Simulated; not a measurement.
# F, RPBE: a self-consistent calculation at fixed positions

Program: an electronic-structure code (development build), plane waves with its own PAW datasets. The system is an isolated atom, molecule or cluster in a periodic box.

## Input

Lengths are in Å, energies in eV and positions fractional. Keys for the starting density, mixing and convergence are left out.

```yaml
crystal:
  lattice:
    - [11.962704, 0.0, 0.0]
    - [0.0, 10.39257, 0.0]
    - [0.0, 0.0, 10.926544]
  atoms:
    - { symbol: F, position: [0.884517, 0.182182, 0.467018] }
kpoints:
  mp_grid: { grid: [1, 1, 1], shift: [0.0, 0.0, 0.0] }
magnetization:
  spin_polarized: false
scf:
  occupations: { method: fermi_dirac }
  lower_state_search: "off"
hamiltonian:
  pseudopotentials: { kind: paw }
  xc: rpbe
basis:
  ecutwfc: 420
```

## Result

- Free energy: -806.3414 eV per cell, -806.3414 eV per atom (its zero depends on the PAW datasets)
- Energy extrapolated to zero smearing: -806.2062 eV per cell
- Valence electrons: 7
- k-points at the start of the run: 1
- Spin: not polarised

Electrons near each atom are the smooth valence density's integral over a sphere (radii in Å: F 0.96). The spheres may overlap, only waves up to 11 Å⁻¹ are summed, and the values aren't ionic charges.

| Atom | Electrons |
|---|---|
| F 1 | 6.24 |

Long-wave Fourier components of the smooth valence density, as its integral over the cell times exp(-iG·r), in electrons:

| h k l | d, Å | Re | Im |
|---|---|---|---|
| 1 0 0 | 11.963 | 5.13 | 4.55 |
| 0 0 1 | 10.927 | -6.69 | -1.41 |
| 0 1 0 | 10.393 | 2.82 | -6.21 |
| 1 0 1 | 8.068 | -3.99 | -5.39 |
| 1 0 -1 | 8.068 | -5.83 | -3.32 |
| 1 1 0 | 7.846 | 6.11 | -2.72 |
| 1 -1 0 | 7.846 | -1.97 | 6.39 |
| 0 1 1 | 7.530 | -3.94 | 5.37 |
| 0 1 -1 | 7.530 | -1.45 | 6.51 |
| 1 1 1 | 6.373 | -6.39 | 1.37 |
| 1 1 -1 | 6.373 | -5.30 | 3.83 |
| 1 -1 1 | 6.373 | 3.17 | -5.72 |
| 1 -1 -1 | 6.373 | 0.60 | -6.51 |
| 2 0 0 | 5.981 | 0.77 | 6.43 |

This state isn't known to be the ground state.
